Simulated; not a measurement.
# NiSi3P4, a composed functional: a self-consistent calculation at fixed positions

Program: an electronic-structure code (development build), plane waves with its own PAW datasets. The cell is strained, with displaced atoms. It was generated, and needn't be a real material.

## Input

Lengths are in Å, energies in eV and positions fractional. Keys for the starting density, mixing and convergence are left out.

```yaml
crystal:
  lattice:
    - [0.001874, 5.189397, 0.000699]
    - [5.190864, 0.001874, 0.002746]
    - [2.593615, 2.594935, -5.181491]
  atoms:
    - { symbol: Ni, position: [0.982497, 0.995316, 0.013111] }
    - { symbol: Si, position: [0.499616, 0.509196, 0.030353] }
    - { symbol: P, position: [0.666624, 0.104532, 0.255187] }
    - { symbol: P, position: [0.855724, 0.887787, 0.801649] }
    - { symbol: P, position: [0.112617, 0.57972, 0.289114] }
    - { symbol: P, position: [0.372514, 0.351507, 0.751625] }
    - { symbol: Si, position: [0.269234, 0.759759, 0.473333] }
    - { symbol: Si, position: [0.731658, 0.258051, 0.515232] }
kpoints:
  mp_grid: { grid: [4, 4, 4], shift: [0.0, 0.0, 0.0] }
magnetization:
  spin_polarized: false
scf:
  occupations: { method: gaussian, width: 0.0385 }
  lower_state_search: "off"
hamiltonian:
  pseudopotentials: { kind: paw }
  xc: { exchange: pbe, correlation: lyp }
total_charge: 2
basis:
  ecutwfc: 420
```

## Result

- Free energy: -10793.4161 eV per cell, -1349.1770 eV per atom (its zero depends on the PAW datasets)
- Energy extrapolated to zero smearing: -10793.4139 eV per cell
- Valence electrons: 48
- k-points at the start of the run: 36
- Spin: not polarised

Electrons near each atom are the smooth valence density's integral over a sphere (radii in Å: Ni 1.38, Si 1.40, P 1.39). The spheres may overlap, only waves up to 11 Å⁻¹ are summed, and the values aren't ionic charges.

| Atom | Electrons |
|---|---|
| Ni 1 | 18.22 |
| Si 2 | 3.44 |
| P 3 | 4.98 |
| P 4 | 4.92 |
| P 5 | 4.94 |
| P 6 | 4.71 |
| Si 7 | 3.39 |
| Si 8 | 3.85 |

Long-wave Fourier components of the smooth valence density, as its integral over the cell times exp(-iG·r), in electrons:

| h k l | d, Å | Re | Im |
|---|---|---|---|
| 0 0 1 | 5.183 | 13.8 | -1.99 |
| 0 1 0 | 4.643 | 13.8 | -0.36 |
| 1 0 0 | 4.641 | 13.5 | 2.68 |
| 1 0 1 | 4.640 | 14.3 | 0.94 |
| 0 1 1 | 4.639 | 15.7 | 0.66 |
| 1 1 1 | 3.671 | 13.2 | 0.74 |
| 1 -1 0 | 3.669 | 13.3 | 2.79 |
| 1 1 0 | 2.997 | 15.8 | 8.81 |
| 1 -1 1 | 2.995 | 18.6 | 6.80 |
| 1 1 2 | 2.995 | 15.3 | -7.60 |
| 1 -1 -1 | 2.994 | 16.5 | -4.28 |
| 0 1 -1 | 2.878 | 12.7 | 1.27 |
| 1 0 -1 | 2.877 | 12.4 | 3.59 |
| 1 0 2 | 2.876 | 12.4 | 0.55 |

This state isn't known to be the ground state.
